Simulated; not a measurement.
# B4Ir4Y2, a composed functional: a self-consistent calculation at fixed positions

Program: an electronic-structure code (development build), plane waves with its own PAW datasets. The cell is a known structure type with other elements put in, at an estimated volume. It was generated, and needn't be a real material.

## Input

Lengths are in Å, energies in eV and positions fractional. Keys for the starting density, mixing and convergence are left out.

```yaml
crystal:
  lattice:
    - [0.0, 4.61435074, 2.90044941]
    - [0.0, -4.61435074, 2.90044941]
    - [5.35911469, 0.0, -2.90044941]
  atoms:
    - { symbol: B, position: [0.694, 0.806, 0.25] }
    - { symbol: B, position: [0.056, 0.444, 0.25] }
    - { symbol: B, position: [0.306, 0.194, 0.75] }
    - { symbol: B, position: [0.944, 0.556, 0.75] }
    - { symbol: Ir, position: [0.74713, 0.49713, 0.99426] }
    - { symbol: Ir, position: [0.00287, 0.75287, 0.50574] }
    - { symbol: Ir, position: [0.25287, 0.50287, 0.00574] }
    - { symbol: Ir, position: [0.99713, 0.24713, 0.49426] }
    - { symbol: "Y", position: [0.375, 0.125, 0.25] }
    - { symbol: "Y", position: [0.625, 0.875, 0.75] }
kpoints:
  mp_grid: { grid: [4, 4, 4], shift: [0.5, 0.5, 0.0] }
magnetization:
  spin_polarized: false
scf:
  occupations: { method: gaussian, width: 0.1011 }
  lower_state_search: "off"
hamiltonian:
  pseudopotentials: { kind: paw }
  xc: { exchange: b88, correlation: pbe }
basis:
  ecutwfc: 420
```

## Result

- Free energy: -56257.4988 eV per cell, -5625.7499 eV per atom (its zero depends on the PAW datasets)
- Energy extrapolated to zero smearing: -56257.4861 eV per cell
- Valence electrons: 102
- k-points at the start of the run: 15
- Spin: not polarised

Electrons near each atom are the smooth valence density's integral over a sphere (radii in Å: B 1.15, Ir 1.40, Y 1.40). The spheres may overlap, only waves up to 11 Å⁻¹ are summed, and the values aren't ionic charges.

| Atom | Electrons |
|---|---|
| B 1 | 3.26 |
| B 2 | 3.26 |
| B 3 | 3.26 |
| B 4 | 3.26 |
| Ir 5 | 16.54 |
| Ir 6 | 16.54 |
| Ir 7 | 16.54 |
| Ir 8 | 16.54 |
| Y 9 | 8.86 |
| Y 10 | 8.86 |

Long-wave Fourier components of the smooth valence density, as its integral over the cell times exp(-iG·r), in electrons:

| h k l | d, Å | Re | Im |
|---|---|---|---|
| 0 1 0 | 4.465 | -17.8 | 0.00 |
| 0 1 -1 | 4.465 | -17.8 | 0.00 |
| 1 0 0 | 4.465 | 17.8 | 0.00 |
| 1 0 -1 | 4.465 | -17.8 | 0.00 |
| 1 -1 1 | 3.497 | -6.06 | 0.00 |
| 1 -1 -1 | 3.497 | 6.06 | 0.00 |
| 0 1 1 | 2.889 | -25.8 | 0.00 |
| 0 1 -2 | 2.889 | -25.8 | 0.00 |
| 1 0 1 | 2.889 | -25.8 | 0.00 |
| 1 0 -2 | 2.889 | 25.8 | 0.00 |
| 0 0 2 | 2.680 | 21.2 | 0.00 |
| 1 -2 0 | 2.634 | -7.78 | 0.00 |
| 1 -2 1 | 2.634 | 7.78 | 0.00 |
| 2 -1 0 | 2.634 | 7.78 | 0.00 |

This state isn't known to be the ground state.
